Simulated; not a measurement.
# MgK2H4, r2SCAN: a self-consistent calculation at fixed positions

Program: an electronic-structure code (development build), plane waves with its own PAW datasets. The cell is strained, with displaced atoms. It was generated, and needn't be a real material.

## Input

Lengths are in Å, energies in eV and positions fractional. Keys for the starting density, mixing and convergence are left out.

```yaml
crystal:
  lattice:
    - [0.03985, 4.103887, -0.064717]
    - [4.21325, 0.03985, 0.054582]
    - [2.034644, 2.18084, -7.092079]
  atoms:
    - { symbol: Mg, position: [0.998338, 0.004905, 0.006619] }
    - { symbol: K, position: [0.344719, 0.354113, 0.29697] }
    - { symbol: K, position: [0.651515, 0.652082, 0.69703] }
    - { symbol: H, position: [0.148612, 0.1522, 0.707661] }
    - { symbol: H, position: [0.839461, 0.836044, 0.299673] }
    - { symbol: H, position: [0.496899, 0.004178, 0.999502] }
    - { symbol: H, position: [0.994548, 0.499704, 0.003973] }
kpoints:
  mp_grid: { grid: [5, 5, 3], shift: [0.0, 0.5, 0.5] }
magnetization:
  spin_polarized: false
scf:
  occupations: { method: gaussian, width: 0.0231 }
  lower_state_search: "off"
hamiltonian:
  pseudopotentials: { kind: paw }
  xc: r2scan
basis:
  ecutwfc: 500
```

## Result

- Free energy: -5077.4095 eV per cell, -725.3442 eV per atom (its zero depends on the PAW datasets)
- Energy extrapolated to zero smearing: -5077.4095 eV per cell
- Valence electrons: 32
- k-points at the start of the run: 38
- Spin: not polarised

Electrons near each atom are the smooth valence density's integral over a sphere (radii in Å: Mg 1.40, K 1.40, H 0.66). The spheres may overlap, only waves up to 11 Å⁻¹ are summed, and the values aren't ionic charges.

| Atom | Electrons |
|---|---|
| Mg 1 | 8.84 |
| K 2 | 7.82 |
| K 3 | 7.82 |
| H 4 | 0.62 |
| H 5 | 0.63 |
| H 6 | 0.65 |
| H 7 | 0.65 |

Long-wave Fourier components of the smooth valence density, as its integral over the cell times exp(-iG·r), in electrons:

| h k l | d, Å | Re | Im |
|---|---|---|---|
| 0 0 1 | 7.083 | 5.80 | -0.47 |
| 0 1 0 | 4.066 | 1.54 | -0.09 |
| 0 1 1 | 4.008 | 1.86 | -0.55 |
| 1 0 1 | 3.974 | 1.58 | -0.47 |
| 1 0 0 | 3.907 | 1.88 | 0.05 |
| 0 0 2 | 3.541 | -1.62 | -0.96 |
| 0 1 -1 | 3.185 | 15.6 | -0.46 |
| 1 0 2 | 3.146 | 15.5 | -0.06 |
| 0 1 2 | 3.103 | 15.4 | -0.60 |
| 1 0 -1 | 3.049 | 15.3 | 0.24 |
| 1 1 1 | 2.968 | 17.0 | -0.25 |
| 1 -1 0 | 2.910 | 16.8 | 0.53 |
| 1 1 2 | 2.741 | 2.18 | -0.79 |
| 1 1 0 | 2.733 | 1.65 | -0.19 |

This state isn't known to be the ground state.
